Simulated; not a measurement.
# Re4N8, PBEsol: a self-consistent calculation at fixed positions

Program: an electronic-structure code (development build), plane waves with its own PAW datasets. The cell is a slab in vacuum. It was generated, and needn't be a real material.

## Input

Lengths are in Å, energies in eV and positions fractional. Keys for the starting density, mixing and convergence are left out.

```yaml
crystal:
  lattice:
    - [3.68445, 0.0, 0.0]
    - [-1.834535, -4.677742, 0.0]
    - [0.0, 0.0, 20.76033087]
  atoms:
    - { symbol: Re, position: [0.375452, 0.190402, 0.52964113] }
    - { symbol: Re, position: [0.616029, 0.296499, 0.37347351] }
    - { symbol: Re, position: [0.642641, 0.786973, 0.62652649] }
    - { symbol: Re, position: [0.347523, 0.686302, 0.47619584] }
    - { symbol: "N", position: [0.199143, 0.048759, 0.43597859] }
    - { symbol: "N", position: [0.827516, 0.480087, 0.5893268] }
    - { symbol: "N", position: [0.789747, 0.95804, 0.4013966] }
    - { symbol: "N", position: [0.193968, 0.512421, 0.56798263] }
    - { symbol: "N", position: [0.267803, 0.016229, 0.62646962] }
    - { symbol: "N", position: [0.766118, 0.503493, 0.46828852] }
    - { symbol: "N", position: [0.735918, 0.987081, 0.5316173] }
    - { symbol: "N", position: [0.293395, 0.518196, 0.37733698] }
kpoints:
  mp_grid: { grid: [5, 4, 1], shift: [0.5, 0.0, 0.0] }
magnetization:
  spin_polarized: false
scf:
  occupations: { method: fermi_dirac }
hamiltonian:
  pseudopotentials: { kind: paw }
  xc: pbesol
basis:
  ecutwfc: 420
efield:
  axis: 3
  dipole_correction: true
```

## Result

- Free energy: -45967.1172 eV per cell, -3830.5931 eV per atom (its zero depends on the PAW datasets)
- Energy extrapolated to zero smearing: -45966.9998 eV per cell
- Valence electrons: 100
- k-points at the start of the run: 11
- Spin: not polarised

Electrons near each atom are the smooth valence density's integral over a sphere (radii in Å: Re 1.40, N 1.02). The spheres may overlap, only waves up to 11 Å⁻¹ are summed, and the values aren't ionic charges.

| Atom | Electrons |
|---|---|
| Re 1 | 14.20 |
| Re 2 | 13.81 |
| Re 3 | 13.66 |
| Re 4 | 14.17 |
| N 5 | 4.95 |
| N 6 | 5.15 |
| N 7 | 4.75 |
| N 8 | 5.30 |
| N 9 | 4.72 |
| N 10 | 4.97 |
| N 11 | 5.02 |
| N 12 | 4.79 |

Long-wave Fourier components of the smooth valence density, as the integral over the cell of the density times exp(-iG·r), in electrons:

| h k l | d, Å | Re | Im |
|---|---|---|---|
| 0 0 1 | 20.760 | -83.9 | 0.49 |
| 0 0 2 | 10.380 | 45.3 | -0.91 |
| 0 0 3 | 6.920 | -6.14 | 1.26 |
| 0 0 4 | 5.190 | -14.9 | -1.57 |
| 0 1 0 | 4.678 | -1.17 | 0.20 |
| 0 1 1 | 4.563 | -9.72 | 5.26 |
| 0 1 -1 | 4.563 | 12.0 | -5.55 |
| 0 1 2 | 4.265 | 12.0 | -6.46 |
| 0 1 -2 | 4.265 | -13.9 | 6.56 |
| 0 0 5 | 4.152 | 13.4 | 1.82 |
| 0 1 3 | 3.875 | -3.34 | 2.61 |
| 0 1 -3 | 3.875 | 4.63 | -2.74 |
| 0 1 4 | 3.475 | -10.6 | 2.89 |
| 0 1 -4 | 3.475 | 10.3 | -2.26 |

This state isn't known to be the ground state.
